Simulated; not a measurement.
# Ce4N4, PBE: a self-consistent calculation at fixed positions

Program: an electronic-structure code (development build), plane waves with its own PAW datasets. The cell is strained, with displaced atoms. It was generated, and needn't be a real material.

## Input

Lengths are in Å, energies in eV and positions fractional. Keys for the starting density, mixing and convergence are left out.

```yaml
crystal:
  lattice:
    - [-2.597761, 2.491664, 4.904972]
    - [2.490504, -2.542528, 4.876775]
    - [2.524198, 2.497161, -0.03953]
  atoms:
    - { symbol: Ce, position: [0.000583, 0.003124, 0.978252] }
    - { symbol: Ce, position: [0.006074, 0.496751, 0.479089] }
    - { symbol: Ce, position: [0.465801, 0.01345, 0.508316] }
    - { symbol: Ce, position: [0.503328, 0.472102, 0.015381] }
    - { symbol: "N", position: [0.253287, 0.272153, 0.980233] }
    - { symbol: "N", position: [0.246944, 0.726825, 0.51597] }
    - { symbol: "N", position: [0.708876, 0.269811, 0.601135] }
    - { symbol: "N", position: [0.758525, 0.764503, 0.037499] }
kpoints:
  mp_grid: { grid: [3, 3, 5], shift: [0.5, 0.0, 0.5] }
magnetization:
  spin_polarized: false
scf:
  occupations: { method: fermi_dirac }
  lower_state_search: "off"
hamiltonian:
  pseudopotentials: { kind: paw }
  xc: pbe
basis:
  ecutwfc: 420
```

## Result

- Free energy: -27848.8915 eV per cell, -3481.1114 eV per atom (its zero depends on the PAW datasets)
- Energy extrapolated to zero smearing: -27848.7158 eV per cell
- Valence electrons: 68
- k-points at the start of the run: 23
- Spin: not polarised

Electrons near each atom are the smooth valence density's integral over a sphere (radii in Å: Ce 1.40, N 1.02). The spheres may overlap, only waves up to 11 Å⁻¹ are summed, and the values aren't ionic charges.

| Atom | Electrons |
|---|---|
| Ce 1 | 9.52 |
| Ce 2 | 9.56 |
| Ce 3 | 9.51 |
| Ce 4 | 9.75 |
| N 5 | 4.95 |
| N 6 | 4.83 |
| N 7 | 4.94 |
| N 8 | 4.76 |

Long-wave Fourier components of the smooth valence density, as its integral over the cell times exp(-iG·r), in electrons:

| h k l | d, Å | Re | Im |
|---|---|---|---|
| 1 0 0 | 5.797 | -0.75 | -2.32 |
| 0 1 0 | 5.754 | -1.38 | -2.68 |
| 1 1 0 | 4.890 | -0.03 | 2.84 |
| 1 -1 0 | 3.579 | 0.52 | -2.87 |
| 0 0 1 | 3.550 | 0.63 | 2.10 |
| 1 0 -1 | 3.057 | 1.04 | 2.36 |
| 0 1 -1 | 3.028 | -2.27 | -2.58 |
| 0 1 1 | 3.015 | 3.67 | 0.38 |
| 1 0 1 | 2.998 | 0.25 | 1.59 |
| 2 1 0 | 2.975 | -1.04 | 0.84 |
| 1 2 0 | 2.958 | -0.61 | -2.10 |
| 1 1 -1 | 2.904 | 4.66 | -2.08 |
| 2 0 0 | 2.899 | 3.75 | -0.09 |
| 0 2 0 | 2.877 | 3.65 | 2.14 |

This state isn't known to be the ground state.
